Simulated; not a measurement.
# Ga9Ru3Tm3, r2SCAN: a self-consistent calculation at fixed positions

Program: an electronic-structure code (development build), plane waves with its own PAW datasets. The cell is disordered. It was generated, and needn't be a real material.

## Input

Lengths are in Å, energies in eV and positions fractional. Keys for the starting density, mixing and convergence are left out.

```yaml
crystal:
  lattice:
    - [6.877257, 0.109909, 0.400168]
    - [0.890987, 6.566625, -0.792707]
    - [0.74279, 0.889804, 6.220411]
  atoms:
    - { symbol: Ga, position: [0.267403, 0.321744, 0.239888] }
    - { symbol: Ga, position: [0.526241, 0.98368, 0.130731] }
    - { symbol: Ga, position: [0.126927, 0.455932, 0.926799] }
    - { symbol: Ga, position: [0.902179, 0.062149, 0.690565] }
    - { symbol: Ga, position: [0.78089, 0.771485, 0.888732] }
    - { symbol: Ga, position: [0.509745, 0.768981, 0.663174] }
    - { symbol: Ga, position: [0.164636, 0.043171, 0.910183] }
    - { symbol: Ga, position: [0.609081, 0.650095, 0.294907] }
    - { symbol: Ga, position: [0.345698, 0.509625, 0.52961] }
    - { symbol: Ru, position: [0.829332, 0.320839, 0.163366] }
    - { symbol: Ru, position: [0.256478, 0.994066, 0.469972] }
    - { symbol: Ru, position: [0.326589, 0.698617, 0.074372] }
    - { symbol: Tm, position: [0.920468, 0.886468, 0.273471] }
    - { symbol: Tm, position: [0.548086, 0.324958, 0.852986] }
    - { symbol: Tm, position: [0.938461, 0.471456, 0.559917] }
kpoints:
  mp_grid: { grid: [3, 3, 3], shift: [0.0, 0.0, 0.5] }
magnetization:
  spin_polarized: false
scf:
  occupations: { method: fermi_dirac, width: 0.0952 }
  lower_state_search: standard
hamiltonian:
  pseudopotentials: { kind: paw }
  xc: r2scan
basis:
  ecutwfc: 500
```

## Result

- Free energy: -90549.6900 eV per cell, -6036.6460 eV per atom (its zero depends on the PAW datasets)
- Energy extrapolated to zero smearing: -90549.2114 eV per cell
- Valence electrons: 234
- k-points at the start of the run: 14
- Spin: not polarised

Electrons near each atom are the smooth valence density's integral over a sphere (radii in Å: Ga 1.40, Ru 1.40, Tm 1.40). The spheres may overlap, only waves up to 11 Å⁻¹ are summed, and the values aren't ionic charges.

| Atom | Electrons |
|---|---|
| Ga 1 | 12.27 |
| Ga 2 | 12.34 |
| Ga 3 | 12.25 |
| Ga 4 | 12.23 |
| Ga 5 | 12.20 |
| Ga 6 | 12.25 |
| Ga 7 | 12.05 |
| Ga 8 | 12.46 |
| Ga 9 | 12.24 |
| Ru 10 | 14.97 |
| Ru 11 | 15.09 |
| Ru 12 | 15.21 |
| Tm 13 | 20.96 |
| Tm 14 | 20.98 |
| Tm 15 | 20.97 |

Long-wave Fourier components of the smooth valence density, as its integral over the cell times exp(-iG·r), in electrons:

| h k l | d, Å | Re | Im |
|---|---|---|---|
| 1 0 0 | 6.717 | 2.98 | -2.04 |
| 0 1 0 | 6.606 | -8.77 | 5.98 |
| 0 0 1 | 6.228 | 9.32 | -6.90 |
| 1 1 0 | 5.072 | 2.05 | -10.2 |
| 1 0 1 | 5.021 | -17.4 | -2.55 |
| 0 1 1 | 4.560 | 19.5 | -18.9 |
| 0 1 -1 | 4.503 | -5.80 | 2.14 |
| 1 -1 0 | 4.416 | 15.1 | 10.5 |
| 1 1 1 | 4.234 | 6.17 | 22.7 |
| 1 0 -1 | 4.217 | -12.4 | 5.71 |
| 1 -1 1 | 3.796 | 0.42 | -6.96 |
| 1 1 -1 | 3.688 | 4.27 | 13.6 |
| 1 -1 -1 | 3.435 | -5.73 | 3.56 |
| 2 0 0 | 3.358 | 9.46 | 26.8 |

This state isn't known to be the ground state.
